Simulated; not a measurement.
# Pb4Te2O10, r2SCAN: a self-consistent calculation at fixed positions

Program: an electronic-structure code (development build), plane waves with its own PAW datasets. The cell matches entry 9015570 of the Crystallography Open Database, at 1.004 times its volume per atom.

## Input

Lengths are in Å, energies in eV and positions fractional. Keys for the starting density, mixing and convergence are left out.

```yaml
crystal:
  lattice:
    - [0.0, 5.721656, 0.0]
    - [3.645921, -2.860828, 5.454688]
    - [3.899211, 2.860828, -5.454688]
  atoms:
    - { symbol: Pb, position: [0.34399, 0.68034, 0.00216] }
    - { symbol: Pb, position: [0.66581, 0.81966, 0.49784] }
    - { symbol: Pb, position: [0.65601, 0.31966, 0.99784] }
    - { symbol: Pb, position: [0.33419, 0.18034, 0.50216] }
    - { symbol: Te, position: [0.0, 0.0, 0.0] }
    - { symbol: Te, position: [0.0, 0.5, 0.5] }
    - { symbol: O, position: [0.239, 0.0143, 0.1309] }
    - { symbol: O, position: [0.3556, 0.4857, 0.3691] }
    - { symbol: O, position: [0.761, 0.9857, 0.8691] }
    - { symbol: O, position: [0.6444, 0.5143, 0.6309] }
    - { symbol: O, position: [0.7227, 0.8026, 0.128] }
    - { symbol: O, position: [0.0481, 0.6974, 0.372] }
    - { symbol: O, position: [0.2773, 0.1974, 0.872] }
    - { symbol: O, position: [0.9519, 0.3026, 0.628] }
    - { symbol: O, position: [0.1256, 0.75, 0.75] }
    - { symbol: O, position: [0.8744, 0.25, 0.25] }
kpoints:
  mp_grid: { grid: [4, 3, 3], shift: [0.5, 0.0, 0.5] }
magnetization:
  spin_polarized: false
scf:
  occupations: { method: fermi_dirac }
  lower_state_search: "off"
hamiltonian:
  pseudopotentials: { kind: paw }
  xc: r2scan
basis:
  ecutwfc: 500
```

## Result

- Free energy: -67352.9613 eV per cell, -4209.5601 eV per atom (its zero depends on the PAW datasets)
- Energy extrapolated to zero smearing: -67352.9613 eV per cell
- Valence electrons: 148
- k-points at the start of the run: 18
- Spin: not polarised

Electrons near each atom are the smooth valence density's integral over a sphere (radii in Å: Pb 1.40, Te 1.40, O 0.95). The spheres may overlap, only waves up to 11 Å⁻¹ are summed, and the values aren't ionic charges.

| Atom | Electrons |
|---|---|
| Pb 1 | 11.83 |
| Pb 2 | 11.83 |
| Pb 3 | 11.83 |
| Pb 4 | 11.83 |
| Te 5 | 15.19 |
| Te 6 | 15.19 |
| O 7 | 5.76 |
| O 8 | 5.76 |
| O 9 | 5.76 |
| O 10 | 5.76 |
| O 11 | 5.74 |
| O 12 | 5.74 |
| O 13 | 5.74 |
| O 14 | 5.74 |
| O 15 | 5.77 |
| O 16 | 5.77 |

Long-wave Fourier components of the smooth valence density, as the integral over the cell of the density times exp(-iG·r), in electrons:

| h k l | d, Å | Re | Im |
|---|---|---|---|
| 0 1 -1 | 5.455 | 23.9 | 0.00 |
| 1 0 0 | 5.067 | 12.6 | 0.00 |
| 1 -1 1 | 5.067 | 12.6 | 0.00 |
| 1 0 1 | 4.559 | -5.54 | 0.00 |
| 1 -1 0 | 4.559 | 5.54 | 0.00 |
| 0 1 1 | 3.772 | 27.0 | 0.00 |
| 1 0 -1 | 3.522 | -2.86 | 0.00 |
| 1 -1 2 | 3.522 | 2.86 | 0.00 |
| 1 -2 1 | 3.474 | -1.93 | 0.00 |
| 1 1 0 | 3.474 | 1.93 | 0.00 |
| 0 0 2 | 3.136 | 38.7 | 0.00 |
| 0 2 0 | 3.069 | -6.34 | 0.00 |
| 1 1 -1 | 3.069 | 39.0 | 0.00 |
| 1 -2 2 | 3.069 | 39.0 | 0.00 |

This state isn't known to be the ground state.
